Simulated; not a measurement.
# Cd2Te2S6, a composed functional: a self-consistent calculation at fixed positions

Program: an electronic-structure code (development build), plane waves with its own PAW datasets. The cell is a known structure type with other elements put in, at an estimated volume. It was generated, and needn't be a real material.

## Input

Lengths are in Å, energies in eV and positions fractional. Keys for the starting density, mixing and convergence are left out.

```yaml
crystal:
  lattice:
    - [3.26574, 5.656426, 0.0]
    - [-3.26574, 5.656426, 0.0]
    - [-3.26574, 1.885472, 6.817621]
  atoms:
    - { symbol: Cd, position: [0.3291, 0.3418, 0.9873] }
    - { symbol: Cd, position: [0.67128, 0.65744, 0.01394] }
    - { symbol: Te, position: [0.0567, 0.8866, 0.17] }
    - { symbol: Te, position: [0.9424, 0.1152, 0.8271] }
    - { symbol: S, position: [0.7651, 0.1362, 0.2603] }
    - { symbol: S, position: [0.0987, 0.5048, 0.2603] }
    - { symbol: S, position: [0.3965, 0.8384, 0.2603] }
    - { symbol: S, position: [0.2303, 0.8648, 0.7413] }
    - { symbol: S, position: [0.9049, 0.489, 0.7413] }
    - { symbol: S, position: [0.6061, 0.1636, 0.7413] }
kpoints:
  mp_grid: { grid: [2, 2, 2], shift: [0, 0, 0] }
magnetization:
  spin_polarized: false
scf:
  occupations: { method: gaussian, width: 0.0383 }
hamiltonian:
  pseudopotentials: { kind: paw }
  xc:
    exchange: pbe
    correlation: pbe
    exx: { coeff: 0.19, omega: 0.164 }
basis:
  ecutwfc: 420
```

## Result

The hybrid ran on the mesh above. Its free energy and density were then corrected to a 4×4×3 mesh, by adding the change that a PBE run showed between the two meshes.

- Free energy: -35887.5961 eV per cell, -3588.7596 eV per atom (its zero depends on the PAW datasets)
- Valence electrons: 108
- k-points at the start of the run: 8
- Spin: not polarised

Electrons near each atom are the smooth valence density's integral over a sphere (radii in Å: Cd 1.40, Te 1.40, S 1.32). The spheres may overlap, only waves up to 11 Å⁻¹ are summed, and the values aren't ionic charges.

| Atom | Electrons |
|---|---|
| Cd 1 | 18.59 |
| Cd 2 | 18.60 |
| Te 3 | 15.02 |
| Te 4 | 15.12 |
| S 5 | 5.46 |
| S 6 | 5.46 |
| S 7 | 5.46 |
| S 8 | 5.50 |
| S 9 | 5.50 |
| S 10 | 5.50 |

Long-wave Fourier components of the smooth valence density, as its integral over the cell times exp(-iG·r), in electrons:

| h k l | d, Å | Re | Im |
|---|---|---|---|
| 0 0 1 | 6.818 | 47.7 | -0.04 |
| 0 1 1 | 5.452 | 9.21 | 0.10 |
| 1 0 0 | 5.452 | 9.20 | 0.08 |
| 1 1 0 | 5.452 | 9.20 | -0.08 |
| 0 1 0 | 4.950 | 2.01 | -0.37 |
| 1 0 -1 | 4.950 | 2.01 | -0.39 |
| 1 1 1 | 4.950 | 2.00 | 0.39 |
| 1 1 -1 | 3.793 | -10.8 | -0.29 |
| 0 1 2 | 3.793 | -10.8 | 0.30 |
| 1 0 1 | 3.793 | -10.8 | 0.29 |
| 0 0 2 | 3.409 | -1.39 | -0.24 |
| 0 1 -1 | 3.315 | -23.1 | -0.03 |
| 1 0 -2 | 3.315 | -23.1 | -0.03 |
| 1 1 2 | 3.315 | -23.1 | 0.03 |

This state isn't known to be the ground state.
